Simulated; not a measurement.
# Bi4O10Sn2, a composed functional: a self-consistent calculation at fixed positions

Program: an electronic-structure code (development build), plane waves with its own PAW datasets. The cell is a known structure type with other elements put in, then strained and with its atoms displaced. It was generated, and needn't be a real material.

## Input

Lengths are in Å, energies in eV and positions fractional. Keys for the starting density, mixing and convergence are left out.

```yaml
crystal:
  lattice:
    - [0.150426, 5.855708, 0.056599]
    - [7.894565, -2.713334, 0.09466]
    - [-0.084385, -0.055393, -5.668933]
  atoms:
    - { symbol: Bi, position: [0.382187, 0.318351, 0.723378] }
    - { symbol: Bi, position: [0.624837, 0.658516, 0.275254] }
    - { symbol: Bi, position: [0.072276, 0.667304, 0.746375] }
    - { symbol: Bi, position: [0.937365, 0.315357, 0.238646] }
    - { symbol: O, position: [0.590064, 0.984052, 0.49213] }
    - { symbol: O, position: [0.426359, 0.99792, 0.968381] }
    - { symbol: O, position: [0.282656, 0.185896, 0.326228] }
    - { symbol: O, position: [0.71008, 0.827543, 0.86655] }
    - { symbol: O, position: [0.05728, 0.793608, 0.336183] }
    - { symbol: O, position: [0.939863, 0.19918, 0.811336] }
    - { symbol: Sn, position: [0.677869, 0.009443, 0.769212] }
    - { symbol: Sn, position: [0.371814, 0.009131, 0.321637] }
    - { symbol: O, position: [0.708695, 0.497587, 0.499074] }
    - { symbol: O, position: [0.266325, 0.522741, 0.018705] }
    - { symbol: O, position: [0.26544, 0.495294, 0.514553] }
    - { symbol: O, position: [0.758989, 0.503752, 0.031393] }
kpoints:
  mp_grid: { grid: [3, 3, 3], shift: [0.0, 0.5, 0.5] }
magnetization:
  spin_polarized: false
scf:
  occupations: { method: fermi_dirac }
  lower_state_search: "off"
hamiltonian:
  pseudopotentials: { kind: paw }
  xc:
    exchange: { pbe: { weight: 1.0, kappa: 1.219, mu: 0.1288 } }
    correlation: pbesol
basis:
  ecutwfc: 420
```

## Result

- Free energy: -66539.6579 eV per cell, -4158.7286 eV per atom (its zero depends on the PAW datasets)
- Energy extrapolated to zero smearing: -66539.6576 eV per cell
- Valence electrons: 148
- k-points at the start of the run: 14
- Spin: not polarised

Electrons near each atom are the smooth valence density's integral over a sphere (radii in Å: Bi 1.40, O 0.95, Sn 1.40). The spheres may overlap, only waves up to 11 Å⁻¹ are summed, and the values aren't ionic charges.

| Atom | Electrons |
|---|---|
| Bi 1 | 12.56 |
| Bi 2 | 12.77 |
| Bi 3 | 12.42 |
| Bi 4 | 12.43 |
| O 5 | 6.27 |
| O 6 | 5.76 |
| O 7 | 5.81 |
| O 8 | 5.82 |
| O 9 | 5.52 |
| O 10 | 5.67 |
| Sn 11 | 14.87 |
| Sn 12 | 14.02 |
| O 13 | 5.62 |
| O 14 | 5.47 |
| O 15 | 5.56 |
| O 16 | 5.53 |

Long-wave Fourier components of the smooth valence density, as its integral over the cell times exp(-iG·r), in electrons:

| h k l | d, Å | Re | Im |
|---|---|---|---|
| 0 1 0 | 7.959 | -2.84 | -1.64 |
| 0 0 1 | 5.666 | -6.51 | 0.23 |
| 1 0 0 | 5.585 | -12.4 | 2.21 |
| 1 -1 0 | 5.400 | -8.38 | 2.42 |
| 0 1 -1 | 4.682 | -1.98 | -2.65 |
| 0 1 1 | 4.553 | -0.08 | 4.67 |
| 1 1 0 | 4.036 | -27.4 | 2.53 |
| 1 0 -1 | 4.034 | 9.12 | 6.08 |
| 0 2 0 | 3.979 | 12.5 | -4.92 |
| 1 0 1 | 3.924 | 1.72 | 7.73 |
| 1 -1 -1 | 3.922 | 8.40 | 10.1 |
| 1 -1 1 | 3.896 | -14.8 | 5.93 |
| 1 -2 0 | 3.832 | -28.6 | 4.29 |
| 1 1 -1 | 3.343 | 43.4 | -5.55 |

This state isn't known to be the ground state.
